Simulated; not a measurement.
# CuRuO2, r2SCAN: a self-consistent calculation at fixed positions

Program: an electronic-structure code (development build), plane waves with its own PAW datasets. The cell is a known structure type with other elements put in, then strained and with its atoms displaced. It was generated, and needn't be a real material.

## Input

Lengths are in Å, energies in eV and positions fractional. Keys for the starting density, mixing and convergence are left out.

```yaml
crystal:
  lattice:
    - [0.648916, -2.811177, 0.025241]
    - [5.379896, 2.901587, 0.159596]
    - [-0.59535, 1.311067, 2.404962]
  atoms:
    - { symbol: Cu, position: [0.978417, 0.982974, 0.007406], spin: 1.0 }
    - { symbol: Ru, position: [0.013364, 0.496827, 0.457255], spin: -2.0 }
    - { symbol: O, position: [0.231836, 0.319686, 0.145002] }
    - { symbol: O, position: [0.679577, 0.667877, 0.876953] }
kpoints:
  mp_grid: { grid: [7, 3, 7], shift: [0.0, 0.0, 0.0] }
magnetization:
  spin_polarized: true
scf:
  occupations: { method: tetrahedron }
hamiltonian:
  pseudopotentials: { kind: paw }
  xc: r2scan
basis:
  ecutwfc: 500
```

## Result

- Free energy: -13654.6810 eV per cell, -3413.6703 eV per atom (its zero depends on the PAW datasets)
- Valence electrons: 47
- k-points at the start of the run: 74
- Spin: collinear
- Total spin moment of the cell: about -1.0 μB

Electrons near each atom are the smooth valence density's integral over a sphere (radii in Å: Cu 1.40, Ru 1.40, O 0.95). The spheres may overlap, only waves up to 11 Å⁻¹ are summed, and the values aren't ionic charges. The spin moments are the program's own, from other spheres that don't overlap.

| Atom | Electrons | Spin moment, μB |
|---|---|---|
| Cu 1 | 18.71 | -0.03 |
| Ru 2 | 16.81 | -0.48 |
| O 3 | 5.91 | -0.06 |
| O 4 | 6.04 | -0.12 |

Long-wave Fourier components of the smooth valence density, as its integral over the cell times exp(-iG·r), in electrons:

| h k l | d, Å | Re | Im |
|---|---|---|---|
| 0 1 0 | 5.874 | -1.38 | 1.39 |
| 0 2 0 | 2.937 | 18.5 | 3.06 |
| 1 -1 0 | 2.480 | 12.4 | 2.97 |
| 0 0 1 | 2.425 | 10.6 | -3.02 |
| 1 0 -1 | 2.416 | 10.0 | 6.62 |
| 1 0 0 | 2.411 | 19.3 | 0.79 |
| 1 -1 -1 | 2.396 | 22.8 | -0.88 |
| 0 1 -1 | 2.314 | 22.1 | 0.43 |
| 1 -2 0 | 2.176 | 14.1 | -2.77 |
| 0 1 1 | 2.175 | 12.0 | 2.89 |
| 1 1 -1 | 2.102 | 11.4 | -1.09 |
| 1 -2 -1 | 2.062 | -0.14 | 0.32 |
| 1 1 0 | 2.044 | 0.54 | 1.62 |
| 0 3 0 | 1.958 | 10.9 | 3.94 |

This state isn't known to be the ground state.
